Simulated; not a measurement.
# B2Sc, r2SCAN: a self-consistent calculation at fixed positions

Program: an electronic-structure code (development build), plane waves with its own PAW datasets. The cell is a known structure type with other elements put in, at an estimated volume. It was generated, and needn't be a real material.

## Input

Lengths are in Å, energies in eV and positions fractional. Keys for the starting density, mixing and convergence are left out.

```yaml
crystal:
  lattice:
    - [1.544946, 2.675925, 0.0]
    - [-1.544946, 2.675925, 0.0]
    - [0.0, 0.0, 3.880671]
  atoms:
    - { symbol: B, position: [0.3333, 0.3334, 0.5] }
    - { symbol: B, position: [0.6666, 0.6667, 0.5] }
    - { symbol: Sc, position: [0.0, 0.0, 0.0] }
kpoints:
  mp_grid: { grid: [7, 7, 5], shift: [0.0, 0.0, 0.0] }
magnetization:
  spin_polarized: false
scf:
  occupations: { method: cold, width: 0.0621 }
  lower_state_search: "off"
hamiltonian:
  pseudopotentials: { kind: paw }
  xc: r2scan
basis:
  ecutwfc: 500
```

## Result

- Free energy: -2456.1146 eV per cell, -818.7049 eV per atom (its zero depends on the PAW datasets)
- Energy extrapolated to zero smearing: -2456.1139 eV per cell
- Valence electrons: 17
- k-points at the start of the run: 48
- Spin: not polarised

Electrons near each atom are the smooth valence density's integral over a sphere (radii in Å: B 1.15, Sc 1.40). The spheres may overlap, only waves up to 11 Å⁻¹ are summed, and the values aren't ionic charges.

| Atom | Electrons |
|---|---|
| B 1 | 3.18 |
| B 2 | 3.18 |
| Sc 3 | 9.70 |

Long-wave Fourier components of the smooth valence density, as its integral over the cell times exp(-iG·r), in electrons:

| h k l | d, Å | Re | Im |
|---|---|---|---|
| 0 0 1 | 3.881 | 3.74 | 0.00 |
| 1 1 0 | 2.676 | 4.50 | 0.00 |
| 0 1 0 | 2.676 | 4.50 | 0.00 |
| 1 0 0 | 2.676 | 4.50 | 0.00 |
| 1 1 1 | 2.203 | 5.34 | 0.00 |
| 1 1 -1 | 2.203 | 5.34 | 0.00 |
| 0 1 1 | 2.203 | 5.34 | 0.00 |
| 0 1 -1 | 2.203 | 5.34 | 0.00 |
| 1 0 1 | 2.203 | 5.34 | 0.00 |
| 1 0 -1 | 2.203 | 5.34 | 0.00 |
| 0 0 2 | 1.940 | 4.72 | 0.00 |
| 1 1 2 | 1.571 | 2.59 | 0.00 |
| 1 1 -2 | 1.571 | 2.59 | 0.00 |
| 0 1 2 | 1.571 | 2.59 | 0.00 |

This state isn't known to be the ground state.
